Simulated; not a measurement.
# Rb2Au2O2, r2SCAN: a self-consistent calculation at fixed positions

Program: an electronic-structure code (development build), plane waves with its own PAW datasets. The cell is a known structure type with other elements put in, then strained and with its atoms displaced. It was generated, and needn't be a real material.

## Input

Lengths are in Å, energies in eV and positions fractional. Keys for the starting density, mixing and convergence are left out.

```yaml
crystal:
  lattice:
    - [3.014513, 3.802026, 0.035177]
    - [3.036763, -3.819894, -0.072503]
    - [0.038604, -0.089436, -6.394723]
  atoms:
    - { symbol: Rb, position: [0.399937, 0.619887, 0.773285] }
    - { symbol: Rb, position: [0.589367, 0.303916, 0.281503] }
    - { symbol: Au, position: [0.995494, 0.014711, 0.987071] }
    - { symbol: Au, position: [0.981832, 0.99517, 0.505001] }
    - { symbol: O, position: [0.77743, 0.20496, 0.738293] }
    - { symbol: O, position: [0.246693, 0.825558, 0.250276] }
kpoints:
  mp_grid: { grid: [4, 4, 3], shift: [0.0, 0.0, 0.5] }
magnetization:
  spin_polarized: false
scf:
  occupations: { method: cold, width: 0.0168 }
  lower_state_search: "off"
hamiltonian:
  pseudopotentials: { kind: paw }
  xc: r2scan
basis:
  ecutwfc: 500
```

## Result

- Free energy: -34018.3664 eV per cell, -5669.7277 eV per atom (its zero depends on the PAW datasets)
- Energy extrapolated to zero smearing: -34018.3664 eV per cell
- Valence electrons: 68
- k-points at the start of the run: 26
- Spin: not polarised

Electrons near each atom are the smooth valence density's integral over a sphere (radii in Å: Rb 1.40, Au 1.40, O 0.95). The spheres may overlap, only waves up to 11 Å⁻¹ are summed, and the values aren't ionic charges.

| Atom | Electrons |
|---|---|
| Rb 1 | 7.47 |
| Rb 2 | 7.52 |
| Au 3 | 17.71 |
| Au 4 | 17.72 |
| O 5 | 5.48 |
| O 6 | 5.44 |

Long-wave Fourier components of the smooth valence density, as the integral over the cell of the density times exp(-iG·r), in electrons:

| h k l | d, Å | Re | Im |
|---|---|---|---|
| 0 0 1 | 6.393 | -0.86 | 1.90 |
| 0 1 0 | 4.752 | 28.2 | -2.96 |
| 1 0 0 | 4.726 | 21.5 | 1.74 |
| 0 1 1 | 3.864 | 0.42 | -1.29 |
| 1 0 -1 | 3.814 | 4.46 | -5.08 |
| 1 -1 0 | 3.810 | 18.3 | 2.66 |
| 1 0 1 | 3.786 | -3.99 | -0.11 |
| 0 1 -1 | 3.765 | -1.33 | 1.62 |
| 1 -1 -1 | 3.314 | 13.9 | -1.36 |
| 1 -1 1 | 3.233 | -12.5 | 5.03 |
| 0 0 2 | 3.196 | 6.69 | 3.61 |
| 1 1 0 | 3.025 | 39.2 | 1.56 |
| 1 1 1 | 2.748 | 0.14 | -0.42 |
| 1 1 -1 | 2.722 | -0.70 | -5.06 |

This state isn't known to be the ground state.
